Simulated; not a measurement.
# F6AuO2, RPBE: a self-consistent calculation at fixed positions

Program: an electronic-structure code (development build), plane waves with its own PAW datasets. The cell is disordered. It was generated, and needn't be a real material.

## Input

Lengths are in Å, energies in eV and positions fractional. Keys for the starting density, mixing and convergence are left out.

```yaml
crystal:
  lattice:
    - [5.95157, 1.717327, 0.66049]
    - [0.281564, 4.898157, -0.33111]
    - [-0.960084, -0.039305, 4.577004]
  atoms:
    - { symbol: F, position: [0.524379, 0.231476, 0.181948] }
    - { symbol: F, position: [0.220247, 0.211748, 0.899783] }
    - { symbol: F, position: [0.922769, 0.583673, 0.792516] }
    - { symbol: F, position: [0.410874, 0.462006, 0.737947] }
    - { symbol: Au, position: [0.183438, 0.782811, 0.251613] }
    - { symbol: O, position: [0.727428, 0.98684, 0.559544] }
    - { symbol: O, position: [0.565417, 0.805452, 0.926346] }
    - { symbol: F, position: [0.958911, 0.380911, 0.364904] }
    - { symbol: F, position: [0.817705, 0.24044, 0.955516] }
kpoints:
  mp_grid: { grid: [3, 4, 4], shift: [0.5, 0.5, 0.0] }
magnetization:
  spin_polarized: false
scf:
  occupations: { method: fermi_dirac, width: 0.0753 }
  lower_state_search: "off"
hamiltonian:
  pseudopotentials: { kind: paw }
  xc: rpbe
basis:
  ecutwfc: 420
```

## Result

- Free energy: -19134.2271 eV per cell, -2126.0252 eV per atom (its zero depends on the PAW datasets)
- Energy extrapolated to zero smearing: -19134.0904 eV per cell
- Valence electrons: 73
- k-points at the start of the run: 24
- Spin: not polarised

Electrons near each atom are the smooth valence density's integral over a sphere (radii in Å: F 0.96, Au 1.40, O 0.95). The spheres may overlap, only waves up to 11 Å⁻¹ are summed, and the values aren't ionic charges.

| Atom | Electrons |
|---|---|
| F 1 | 6.36 |
| F 2 | 6.39 |
| F 3 | 6.35 |
| F 4 | 6.39 |
| Au 5 | 17.18 |
| O 6 | 4.99 |
| O 7 | 4.99 |
| F 8 | 6.40 |
| F 9 | 6.34 |

Long-wave Fourier components of the smooth valence density, as its integral over the cell times exp(-iG·r), in electrons:

| h k l | d, Å | Re | Im |
|---|---|---|---|
| 1 0 0 | 5.883 | 4.90 | -5.60 |
| 0 0 1 | 4.648 | 10.3 | -3.64 |
| 0 1 0 | 4.647 | -3.61 | -1.22 |
| 1 1 0 | 4.384 | 5.03 | 5.16 |
| 1 0 -1 | 3.780 | 6.11 | 3.65 |
| 1 0 1 | 3.527 | -14.5 | -6.90 |
| 0 1 -1 | 3.388 | -5.12 | 1.59 |
| 1 1 -1 | 3.377 | -2.47 | 9.58 |
| 0 1 1 | 3.193 | 6.33 | -12.1 |
| 1 -1 0 | 3.188 | -13.2 | -1.88 |
| 1 1 1 | 3.029 | 0.91 | -19.1 |
| 2 1 0 | 2.942 | -0.99 | -18.7 |
| 2 0 0 | 2.941 | -2.35 | -0.55 |
| 1 -1 1 | 2.632 | -8.09 | 13.9 |

This state isn't known to be the ground state.
